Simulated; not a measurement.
# Ca3NPCsClO3, r2SCAN: a self-consistent calculation at fixed positions

Program: an electronic-structure code (development build), plane waves with its own PAW datasets. The cell is a stack of two films. It was generated, and needn't be a real material.

## Input

Lengths are in Å, energies in eV and positions fractional. Keys for the starting density, mixing and convergence are left out.

```yaml
crystal:
  lattice:
    - [4.793073, -0.029942, 0.044461]
    - [0.10675, -4.815931, -0.012317]
    - [0.093335, 0.027359, 9.916646]
  atoms:
    - { symbol: Ca, position: [0.202972, 0.490937, 0.360304] }
    - { symbol: Ca, position: [0.706422, 0.981115, 0.374944] }
    - { symbol: Ca, position: [0.206478, 0.983099, 0.112958] }
    - { symbol: "N", position: [0.204464, 0.96015, 0.368607] }
    - { symbol: P, position: [0.696097, 0.479997, 0.120311] }
    - { symbol: Cs, position: [0.301956, 0.264128, 0.829862] }
    - { symbol: Cl, position: [0.729923, 0.72851, 0.570336] }
    - { symbol: O, position: [0.825035, 0.80347, 0.883437] }
    - { symbol: O, position: [0.801304, 0.408392, 0.600268] }
    - { symbol: O, position: [0.435363, 0.783607, 0.601433] }
kpoints:
  mp_grid: { grid: [4, 4, 2], shift: [0.5, 0.0, 0.0] }
magnetization:
  spin_polarized: false
scf:
  occupations: { method: fermi_dirac }
  lower_state_search: "off"
hamiltonian:
  pseudopotentials: { kind: paw }
  xc: r2scan
basis:
  ecutwfc: 500
```

## Result

- Free energy: -15080.4376 eV per cell, -1508.0438 eV per atom (its zero depends on the PAW datasets)
- Energy extrapolated to zero smearing: -15080.3575 eV per cell
- Valence electrons: 74
- k-points at the start of the run: 16
- Spin: not polarised

Electrons near each atom are the smooth valence density's integral over a sphere (radii in Å: Ca 1.40, N 1.02, P 1.39, Cs 1.40, Cl 1.28, O 0.95). The spheres may overlap, only waves up to 11 Å⁻¹ are summed, and the values aren't ionic charges.

| Atom | Electrons |
|---|---|
| Ca 1 | 8.50 |
| Ca 2 | 8.71 |
| Ca 3 | 8.33 |
| N 4 | 4.72 |
| P 5 | 4.09 |
| Cs 6 | 6.68 |
| Cl 7 | 7.90 |
| O 8 | 5.31 |
| O 9 | 5.71 |
| O 10 | 5.93 |

Long-wave Fourier components of the smooth valence density, as its integral over the cell times exp(-iG·r), in electrons:

| h k l | d, Å | Re | Im |
|---|---|---|---|
| 0 0 1 | 9.915 | -12.5 | -5.77 |
| 0 0 2 | 4.958 | 3.41 | 4.81 |
| 0 1 0 | 4.815 | 5.82 | 9.06 |
| 1 0 0 | 4.791 | -0.69 | -0.61 |
| 1 0 1 | 4.346 | -4.81 | -9.56 |
| 0 1 -1 | 4.341 | 4.82 | 1.01 |
| 0 1 1 | 4.322 | 2.92 | -12.3 |
| 1 0 -1 | 4.282 | 12.6 | -2.27 |
| 1 0 2 | 3.478 | 3.80 | 11.1 |
| 0 1 -2 | 3.464 | -1.57 | 0.71 |
| 1 1 0 | 3.446 | -7.70 | -4.89 |
| 0 1 2 | 3.444 | 3.26 | 10.3 |
| 1 0 -2 | 3.413 | -4.43 | 1.70 |
| 1 -1 0 | 3.349 | 4.81 | -0.61 |

This state isn't known to be the ground state.
